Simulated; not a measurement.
# NiSnLi, PBE: a self-consistent calculation at fixed positions

Program: an electronic-structure code (development build), plane waves with its own PAW datasets. The cell is a known structure type with other elements put in, then strained and with its atoms displaced. It was generated, and needn't be a real material.

## Input

Lengths are in Å, energies in eV and positions fractional. Keys for the starting density, mixing and convergence are left out.

```yaml
crystal:
  lattice:
    - [-0.053813, 2.899449, 3.181442]
    - [2.939699, 0.031887, 3.095743]
    - [2.907971, 2.782022, 0.063614]
  atoms:
    - { symbol: Ni, position: [0.017227, 0.044444, 0.935182] }
    - { symbol: Sn, position: [0.214408, 0.288346, 0.226073] }
    - { symbol: Li, position: [0.694829, 0.779895, 0.748851] }
kpoints:
  mp_grid: { grid: [5, 5, 5], shift: [0.0, 0.0, 0.0] }
magnetization:
  spin_polarized: false
scf:
  occupations: { method: fermi_dirac }
  lower_state_search: "off"
hamiltonian:
  pseudopotentials: { kind: paw }
  xc: pbe
basis:
  ecutwfc: 420
```

## Result

- Free energy: -12068.8810 eV per cell, -4022.9603 eV per atom (its zero depends on the PAW datasets)
- Energy extrapolated to zero smearing: -12068.8511 eV per cell
- Valence electrons: 35
- k-points at the start of the run: 63
- Spin: not polarised

Electrons near each atom are the smooth valence density's integral over a sphere (radii in Å: Ni 1.38, Sn 1.40, Li 1.40). The spheres may overlap, only waves up to 11 Å⁻¹ are summed, and the values aren't ionic charges.

| Atom | Electrons |
|---|---|
| Ni 1 | 17.77 |
| Sn 2 | 12.42 |
| Li 3 | 2.96 |

Long-wave Fourier components of the smooth valence density, as its integral over the cell times exp(-iG·r), in electrons:

| h k l | d, Å | Re | Im |
|---|---|---|---|
| 1 0 0 | 3.511 | 15.8 | -8.68 |
| 1 1 1 | 3.423 | 13.6 | 7.25 |
| 0 1 0 | 3.380 | 12.0 | -10.7 |
| 0 0 1 | 3.326 | 14.4 | -1.07 |
| 1 1 0 | 3.104 | 2.58 | -5.43 |
| 0 1 1 | 2.950 | 3.62 | 2.81 |
| 1 0 1 | 2.821 | 3.81 | 0.47 |
| 1 0 -1 | 2.145 | 16.8 | -4.54 |
| 2 1 1 | 2.142 | 17.7 | 1.76 |
| 1 2 1 | 2.132 | 17.8 | -3.47 |
| 1 -1 0 | 2.069 | 16.8 | 5.04 |
| 0 1 -1 | 2.037 | 14.6 | -9.07 |
| 1 1 2 | 2.010 | 16.1 | 6.09 |
| 2 1 0 | 1.882 | 8.39 | -1.33 |

This state isn't known to be the ground state.
